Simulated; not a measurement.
# W2Sb4, r2SCAN: a self-consistent calculation at fixed positions

Program: an electronic-structure code (development build), plane waves with its own PAW datasets. The cell is a known structure type with other elements put in, at an estimated volume. It was generated, and needn't be a real material.

## Input

Lengths are in Å, energies in eV and positions fractional. Keys for the starting density, mixing and convergence are left out.

```yaml
crystal:
  lattice:
    - [3.400833, 0.0, 0.0]
    - [-1.700416, 2.945212, 0.0]
    - [0.0, 0.0, 13.429249]
  atoms:
    - { symbol: W, position: [0.33333, 0.66667, 0.25] }
    - { symbol: W, position: [0.66666, 0.33333, 0.75] }
    - { symbol: Sb, position: [0.33333, 0.66667, 0.6211] }
    - { symbol: Sb, position: [0.66666, 0.33333, 0.1211] }
    - { symbol: Sb, position: [0.33333, 0.66667, 0.8789] }
    - { symbol: Sb, position: [0.66667, 0.33334, 0.3789] }
kpoints:
  mp_grid: { grid: [6, 6, 2], shift: [0.0, 0.0, 0.0] }
magnetization:
  spin_polarized: false
scf:
  occupations: { method: gaussian, width: 0.06 }
  lower_state_search: "off"
hamiltonian:
  pseudopotentials: { kind: paw }
  xc: r2scan
basis:
  ecutwfc: 500
```

## Result

- Free energy: -46786.7063 eV per cell, -7797.7844 eV per atom (its zero depends on the PAW datasets)
- Energy extrapolated to zero smearing: -46786.7004 eV per cell
- Valence electrons: 88
- k-points at the start of the run: 14
- Spin: not polarised

Electrons near each atom are the smooth valence density's integral over a sphere (radii in Å: W 1.40, Sb 1.40). The spheres may overlap, only waves up to 11 Å⁻¹ are summed, and the values aren't ionic charges.

| Atom | Electrons |
|---|---|
| W 1 | 12.81 |
| W 2 | 12.81 |
| Sb 3 | 13.36 |
| Sb 4 | 13.36 |
| Sb 5 | 13.36 |
| Sb 6 | 13.36 |

Long-wave Fourier components of the smooth valence density, as its integral over the cell times exp(-iG·r), in electrons:

| h k l | d, Å | Re | Im |
|---|---|---|---|
| 0 0 2 | 6.715 | -21.7 | 0.00 |
| 0 0 4 | 3.357 | -21.9 | 0.00 |
| 0 1 0 | 2.945 | -24.9 | 0.00 |
| 1 0 0 | 2.945 | -24.9 | 0.00 |
| 1 -1 0 | 2.945 | -24.9 | 0.00 |
| 0 1 1 | 2.877 | -8.21 | 0.00 |
| 0 1 -1 | 2.877 | 8.21 | 0.00 |
| 1 0 1 | 2.877 | 8.21 | 0.00 |
| 1 0 -1 | 2.877 | -8.21 | 0.00 |
| 1 -1 1 | 2.877 | -8.21 | 0.00 |
| 1 -1 -1 | 2.877 | 8.21 | 0.00 |
| 0 1 2 | 2.697 | 5.61 | 0.00 |
| 0 1 -2 | 2.697 | 5.61 | 0.00 |
| 1 0 2 | 2.697 | 5.61 | 0.00 |

This state isn't known to be the ground state.
